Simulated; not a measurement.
# Na4O8Rh4, PBE +U: a self-consistent calculation at fixed positions

Program: an electronic-structure code (development build), plane waves with its own PAW datasets. The cell is a slab in vacuum. It was generated, and needn't be a real material.

## Input

Lengths are in Å, energies in eV and positions fractional. Keys for the starting density, mixing and convergence are left out.

```yaml
crystal:
  lattice:
    - [3.100291, 0.0, 0.0]
    - [-1.544335, 2.808587, 0.0]
    - [0.0, 0.0, 35.87366845]
  atoms:
    - { symbol: Na, position: [0.018342, 0.033866, 0.23694259] }
    - { symbol: Na, position: [0.623343, 0.236474, 0.37360711] }
    - { symbol: Na, position: [0.262011, 0.498592, 0.50997283] }
    - { symbol: Na, position: [0.9613, 0.743498, 0.66002422] }
    - { symbol: O, position: [0.984962, 0.999746, 0.32554874] }
    - { symbol: O, position: [0.584103, 0.142372, 0.4685581] }
    - { symbol: O, position: [0.31752, 0.574678, 0.6181678] }
    - { symbol: O, position: [0.953033, 0.717133, 0.76305741] }
    - { symbol: O, position: [0.60748, 0.328288, 0.26820262] }
    - { symbol: O, position: [0.237996, 0.594629, 0.41378681] }
    - { symbol: O, position: [0.914247, 0.854559, 0.55176862] }
    - { symbol: O, position: [0.569897, 0.038696, 0.69731904] }
    - { symbol: Rh, position: [0.276116, 0.658028, 0.30057294], spin: 1.0 }
    - { symbol: Rh, position: [0.956095, 0.879398, 0.44337358], spin: -1.0 }
    - { symbol: Rh, position: [0.542271, 0.13535, 0.59031231], spin: 1.0 }
    - { symbol: Rh, position: [0.193413, 0.216029, 0.72955339], spin: -1.0 }
kpoints:
  mp_grid: { grid: [7, 6, 1], shift: [0.5, 0.0, 0.0] }
magnetization:
  spin_polarized: true
scf:
  occupations: { method: fermi_dirac }
hamiltonian:
  pseudopotentials: { kind: paw }
  xc: pbe
  hubbard:
    projectors: all-electron-ortho-atomic
    sites: [{ species: Rh, l: d, u_eff: 2.45 }]
efield:
  axis: 3
  dipole_correction: true
basis:
  ecutwfc: 420
```

## Result

- Free energy: -36083.2033 eV per cell, -2255.2002 eV per atom (its zero depends on the PAW datasets)
- Energy extrapolated to zero smearing: -36083.1456 eV per cell
- Valence electrons: 152
- k-points at the start of the run: 22
- Spin: collinear
- Total spin moment of the cell: about -0.4 μB

Electrons near each atom are the smooth valence density's integral over a sphere (radii in Å: Na 1.40, O 0.95, Rh 1.40). The spheres may overlap, only waves up to 11 Å⁻¹ are summed, and the values aren't ionic charges. The spin moments are the program's own, from other spheres that don't overlap.

| Atom | Electrons | Spin moment, μB |
|---|---|---|
| Na 1 | 8.76 | 0.00 |
| Na 2 | 8.50 | 0.00 |
| Na 3 | 8.52 | 0.00 |
| Na 4 | 8.74 | 0.00 |
| O 5 | 5.69 | 0.00 |
| O 6 | 5.74 | 0.00 |
| O 7 | 5.70 | 0.00 |
| O 8 | 5.49 | -0.17 |
| O 9 | 5.67 | 0.00 |
| O 10 | 5.71 | 0.00 |
| O 11 | 5.53 | 0.00 |
| O 12 | 5.68 | -0.03 |
| Rh 13 | 16.54 | 0.00 |
| Rh 14 | 16.86 | 0.00 |
| Rh 15 | 16.32 | 0.00 |
| Rh 16 | 16.54 | -0.10 |

Long-wave Fourier components of the smooth valence density, as its integral over the cell times exp(-iG·r), in electrons:

| h k l | d, Å | Re | Im |
|---|---|---|---|
| 0 0 1 | 35.874 | -82.9 | -1.23 |
| 0 0 2 | 17.937 | -20.1 | 1.28 |
| 0 0 3 | 11.958 | 25.1 | -0.74 |
| 0 0 4 | 8.968 | 20.0 | 1.00 |
| 0 0 5 | 7.175 | -11.7 | -5.25 |
| 0 0 6 | 5.979 | -27.9 | 14.7 |
| 0 0 7 | 5.125 | 28.6 | -20.8 |
| 0 0 8 | 4.484 | -3.58 | 12.7 |
| 0 0 9 | 3.986 | -3.33 | 3.19 |
| 0 0 10 | 3.587 | -0.30 | -7.21 |
| 0 0 11 | 3.261 | -3.32 | -2.27 |
| 0 0 12 | 2.990 | 2.61 | 1.94 |
| 0 1 0 | 2.809 | 14.1 | 0.36 |
| 0 1 1 | 2.800 | -2.67 | -0.94 |

This state isn't known to be the ground state.
